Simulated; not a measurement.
# Os4Lu2Si4, PBE: a self-consistent calculation at fixed positions

Program: an electronic-structure code (development build), plane waves with its own PAW datasets. The cell is a slab in vacuum. It was generated, and needn't be a real material.

## Input

Lengths are in Å, energies in eV and positions fractional. Keys for the starting density, mixing and convergence are left out.

```yaml
crystal:
  lattice:
    - [4.15485, 0.0, 0.0]
    - [0.114431, -4.186184, 0.0]
    - [0.0, 0.0, 20.408176]
  atoms:
    - { symbol: Os, position: [0.569767, 0.082569, 0.147592] }
    - { symbol: Os, position: [0.163192, 0.573346, 0.398563] }
    - { symbol: Os, position: [0.145261, 0.564664, 0.148532] }
    - { symbol: Os, position: [0.70758, 0.092089, 0.392917] }
    - { symbol: Lu, position: [0.087729, 0.106068, 0.028036] }
    - { symbol: Lu, position: [0.662726, 0.596401, 0.275587] }
    - { symbol: Si, position: [0.583259, 0.568171, 0.082988] }
    - { symbol: Si, position: [0.093035, 0.12552, 0.324272] }
    - { symbol: Si, position: [0.108318, 0.087934, 0.21324] }
    - { symbol: Si, position: [0.648919, 0.611359, 0.447883] }
kpoints:
  mp_grid: { grid: [4, 4, 1], shift: [0.5, 0.0, 0.0] }
magnetization:
  spin_polarized: false
scf:
  occupations: { method: gaussian, width: 0.2709 }
  lower_state_search: "off"
hamiltonian:
  pseudopotentials: { kind: paw }
  xc: pbe
basis:
  ecutwfc: 420
```

## Result

- Free energy: -77546.2135 eV per cell, -7754.6214 eV per atom (its zero depends on the PAW datasets)
- Energy extrapolated to zero smearing: -77546.0835 eV per cell
- Valence electrons: 130
- k-points at the start of the run: 8
- Spin: not polarised

Electrons near each atom are the smooth valence density's integral over a sphere (radii in Å: Os 1.40, Lu 1.40, Si 1.40). The spheres may overlap, only waves up to 11 Å⁻¹ are summed, and the values aren't ionic charges.

| Atom | Electrons |
|---|---|
| Os 1 | 15.01 |
| Os 2 | 14.97 |
| Os 3 | 15.04 |
| Os 4 | 15.12 |
| Lu 5 | 22.69 |
| Lu 6 | 22.80 |
| Si 7 | 3.83 |
| Si 8 | 4.17 |
| Si 9 | 4.00 |
| Si 10 | 3.99 |

Long-wave Fourier components of the smooth valence density, as its integral over the cell times exp(-iG·r), in electrons:

| h k l | d, Å | Re | Im |
|---|---|---|---|
| 0 0 1 | 20.408 | 13.0 | -83.8 |
| 0 0 2 | 10.204 | -1.82 | -0.20 |
| 0 0 3 | 6.803 | 13.7 | -30.2 |
| 0 0 4 | 5.102 | -10.9 | 0.17 |
| 0 1 0 | 4.186 | -2.37 | -3.73 |
| 1 0 0 | 4.153 | 6.35 | 3.89 |
| 0 1 1 | 4.101 | 23.5 | -1.31 |
| 0 1 -1 | 4.101 | 12.2 | -26.2 |
| 0 0 5 | 4.082 | 18.7 | -5.28 |
| 1 0 1 | 4.070 | 24.0 | -10.0 |
| 1 0 -1 | 4.070 | 1.38 | -23.0 |
| 0 1 2 | 3.873 | 17.6 | -27.8 |
| 0 1 -2 | 3.873 | 31.7 | -9.01 |
| 1 0 2 | 3.847 | 9.03 | -22.8 |

This state isn't known to be the ground state.
